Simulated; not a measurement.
# Mg3O6B2Na, HSE06: a self-consistent calculation at fixed positions

Program: an electronic-structure code (development build), plane waves with its own PAW datasets. The system is an isolated atom, molecule or cluster in a periodic box.

## Input

Lengths are in Å, energies in eV and positions fractional. Keys for the starting density, mixing and convergence are left out.

```yaml
crystal:
  lattice:
    - [12.652229, 0.0, 0.0]
    - [0.0, 12.328429, 0.0]
    - [0.0, 0.0, 13.396739]
  atoms:
    - { symbol: Mg, position: [0.425433482, 0.4991471, 0.548074761] }
    - { symbol: Mg, position: [0.484517174, 0.298684724, 0.487287946] }
    - { symbol: Mg, position: [0.380960262, 0.701315276, 0.60947693] }
    - { symbol: O, position: [0.535768723, 0.440337611, 0.43939528] }
    - { symbol: B, position: [0.609460764, 0.448247186, 0.367632293] }
    - { symbol: O, position: [0.576590001, 0.49068938, 0.274866397] }
    - { symbol: Na, position: [0.291040686, 0.342152619, 0.657131277] }
    - { symbol: O, position: [0.517856103, 0.620601696, 0.609345135] }
    - { symbol: B, position: [0.621892884, 0.595421616, 0.633867333] }
    - { symbol: O, position: [0.699117043, 0.603805973, 0.560700467] }
    - { symbol: O, position: [0.650574313, 0.566311161, 0.725133603] }
    - { symbol: O, position: [0.708959314, 0.430006654, 0.391296032] }
kpoints:
  mp_grid: { grid: [1, 1, 1], shift: [0, 0, 0] }
magnetization:
  spin_polarized: true
scf:
  occupations: { method: gaussian, width: 0.0433 }
hamiltonian:
  pseudopotentials: { kind: paw }
  xc: hse06
basis:
  ecutwfc: 420
```

## Result

- Free energy: -10967.2445 eV per cell, -913.9370 eV per atom (its zero depends on the PAW datasets)
- Valence electrons: 81
- k-points at the start of the run: 1
- Spin: collinear
- Total spin moment of the cell: about 3.0 μB

Electrons near each atom are the smooth valence density's integral over a sphere (radii in Å: Mg 1.40, O 0.95, B 1.15, Na 1.40). The spheres may overlap, only waves up to 11 Å⁻¹ are summed, and the values aren't ionic charges. The spin moments are the program's own, from other spheres that don't overlap.

| Atom | Electrons | Spin moment, μB |
|---|---|---|
| Mg 1 | 9.00 | -0.01 |
| Mg 2 | 8.94 | -0.01 |
| Mg 3 | 8.89 | 0.03 |
| O 4 | 5.92 | 0.05 |
| B 5 | 5.59 | -0.02 |
| O 6 | 5.57 | 0.52 |
| Na 7 | 8.15 | 0.00 |
| O 8 | 5.88 | 0.04 |
| B 9 | 5.43 | -0.02 |
| O 10 | 5.59 | 0.50 |
| O 11 | 5.70 | 0.36 |
| O 12 | 5.68 | 0.40 |

Long-wave Fourier components of the smooth valence density, as its integral over the cell times exp(-iG·r), in electrons:

| h k l | d, Å | Re | Im |
|---|---|---|---|
| 0 0 1 | 13.397 | -57.0 | 15.3 |
| 1 0 0 | 12.652 | -55.4 | 5.34 |
| 0 1 0 | 12.328 | -57.1 | -1.10 |
| 1 0 1 | 9.198 | 51.5 | -8.04 |
| 1 0 -1 | 9.198 | 29.1 | 6.79 |
| 0 1 1 | 9.072 | 27.1 | -4.00 |
| 0 1 -1 | 9.072 | 49.8 | 9.08 |
| 1 1 0 | 8.830 | 34.0 | -10.7 |
| 1 -1 0 | 8.830 | 43.7 | -11.2 |
| 1 1 1 | 7.372 | -21.0 | -3.49 |
| 1 1 -1 | 7.372 | -28.8 | 7.35 |
| 1 -1 1 | 7.372 | -44.7 | 17.8 |
| 1 -1 -1 | 7.372 | -12.4 | -3.59 |
| 0 0 2 | 6.698 | 14.0 | -20.1 |

This state isn't known to be the ground state.
